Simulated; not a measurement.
# SiTe, PBE: a self-consistent calculation at fixed positions

Program: an electronic-structure code (development build), plane waves with its own PAW datasets. The cell is a known structure type with other elements put in, at an estimated volume. It was generated, and needn't be a real material.

## Input

Lengths are in Å, energies in eV and positions fractional. Keys for the starting density, mixing and convergence are left out.

```yaml
crystal:
  lattice:
    - [0.0, 3.127973, 3.127973]
    - [3.127973, 0.0, 3.127973]
    - [3.127973, 3.127973, 0.0]
  atoms:
    - { symbol: Si, position: [0.0, 0.0, 0.0] }
    - { symbol: Te, position: [0.25, 0.25, 0.25] }
kpoints:
  mp_grid: { grid: [5, 5, 5], shift: [0.0, 0.0, 0.0] }
magnetization:
  spin_polarized: false
scf:
  occupations: { method: fermi_dirac }
  lower_state_search: "off"
hamiltonian:
  pseudopotentials: { kind: paw }
  xc: pbe
basis:
  ecutwfc: 420
```

## Result

- Free energy: -7614.5700 eV per cell, -3807.2850 eV per atom (its zero depends on the PAW datasets)
- Energy extrapolated to zero smearing: -7614.5518 eV per cell
- Valence electrons: 20
- k-points at the start of the run: 10
- Spin: not polarised

Electrons near each atom are the smooth valence density's integral over a sphere (radii in Å: Si 1.40, Te 1.40). The spheres may overlap, only waves up to 11 Å⁻¹ are summed, and the values aren't ionic charges.

| Atom | Electrons |
|---|---|
| Si 1 | 3.08 |
| Te 2 | 14.12 |

Long-wave Fourier components of the smooth valence density, as its integral over the cell times exp(-iG·r), in electrons:

| h k l | d, Å | Re | Im |
|---|---|---|---|
| 0 1 0 | 3.612 | 1.57 | -10.8 |
| 1 0 0 | 3.612 | 1.57 | -10.8 |
| 1 1 1 | 3.612 | 1.57 | 10.8 |
| 0 0 1 | 3.612 | 1.57 | -10.8 |
| 0 1 1 | 3.128 | -8.54 | 0.00 |
| 1 0 1 | 3.128 | -8.54 | 0.00 |
| 1 1 0 | 3.128 | -8.54 | 0.00 |
| 0 1 -1 | 2.212 | 7.05 | 0.00 |
| 1 0 -1 | 2.212 | 7.05 | 0.00 |
| 1 1 2 | 2.212 | 7.05 | 0.00 |
| 1 2 1 | 2.212 | 7.05 | 0.00 |
| 1 -1 0 | 2.212 | 7.05 | 0.00 |
| 2 1 1 | 2.212 | 7.05 | 0.00 |
| 2 2 1 | 1.886 | -0.06 | -5.48 |

This state isn't known to be the ground state.
